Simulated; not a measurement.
# InBa2Cl6Na, a composed functional: a self-consistent calculation at fixed positions

Program: an electronic-structure code (development build), plane waves with its own PAW datasets. The cell is a known structure type with other elements put in, at an estimated volume, with no exact symmetry. It was generated, and needn't be a real material.

## Input

Lengths are in Å, energies in eV and positions fractional. Keys for the starting density, mixing and convergence are left out.

```yaml
crystal:
  lattice:
    - [0.04266106, 5.19076707, 5.02705185]
    - [5.01043938, 0.06665927, 5.00305263]
    - [5.0341833, 5.19051277, 0.04291536]
  atoms:
    - { symbol: In, position: [0.510423, 0.485835, 0.513062] }
    - { symbol: Ba, position: [0.280731, 0.234749, 0.239724] }
    - { symbol: Ba, position: [0.746634, 0.7472, 0.753251] }
    - { symbol: Cl, position: [0.746821, 0.255697, 0.263108] }
    - { symbol: Cl, position: [0.262015, 0.734613, 0.24606] }
    - { symbol: Cl, position: [0.274677, 0.74395, 0.742038] }
    - { symbol: Cl, position: [0.71394, 0.283712, 0.740376] }
    - { symbol: Cl, position: [0.259391, 0.250996, 0.755207] }
    - { symbol: Cl, position: [0.736449, 0.739983, 0.260532] }
    - { symbol: Na, position: [0.016111, 0.012501, 0.980211] }
kpoints:
  mp_grid: { grid: [3, 3, 3], shift: [0.0, 0.0, 0.5] }
magnetization:
  spin_polarized: false
scf:
  occupations: { method: gaussian, width: 0.243 }
  lower_state_search: "off"
hamiltonian:
  pseudopotentials: { kind: paw }
  xc: { exchange: rpbe, correlation: pbe }
basis:
  ecutwfc: 420
```

## Result

- Free energy: -25526.0032 eV per cell, -2552.6003 eV per atom (its zero depends on the PAW datasets)
- Energy extrapolated to zero smearing: -25525.9208 eV per cell
- Valence electrons: 84
- k-points at the start of the run: 14
- Spin: not polarised

Electrons near each atom are the smooth valence density's integral over a sphere (radii in Å: In 1.40, Ba 1.40, Cl 1.28, Na 1.40). The spheres may overlap, only waves up to 11 Å⁻¹ are summed, and the values aren't ionic charges.

| Atom | Electrons |
|---|---|
| In 1 | 11.95 |
| Ba 2 | 7.33 |
| Ba 3 | 7.33 |
| Cl 4 | 6.33 |
| Cl 5 | 6.27 |
| Cl 6 | 6.33 |
| Cl 7 | 6.40 |
| Cl 8 | 6.34 |
| Cl 9 | 6.32 |
| Na 10 | 8.51 |

Long-wave Fourier components of the smooth valence density, as its integral over the cell times exp(-iG·r), in electrons:

| h k l | d, Å | Re | Im |
|---|---|---|---|
| 1 1 1 | 5.888 | -3.89 | 0.13 |
| 1 0 0 | 5.822 | -8.03 | -0.12 |
| 0 0 1 | 5.822 | -3.42 | 1.84 |
| 0 1 0 | 5.787 | -4.89 | -1.39 |
| 1 0 1 | 5.157 | 16.7 | -3.17 |
| 0 1 1 | 5.001 | 16.6 | -0.81 |
| 1 1 0 | 4.993 | 16.5 | -1.77 |
| 1 1 2 | 3.614 | 16.0 | -1.12 |
| 2 1 1 | 3.611 | 16.0 | -5.57 |
| 1 -1 0 | 3.567 | 16.2 | -3.38 |
| 0 1 -1 | 3.564 | 15.9 | 0.66 |
| 1 2 1 | 3.540 | 15.7 | 0.33 |
| 1 0 -1 | 3.527 | 15.5 | -2.20 |
| 2 1 2 | 3.115 | -1.25 | 1.66 |

This state isn't known to be the ground state.
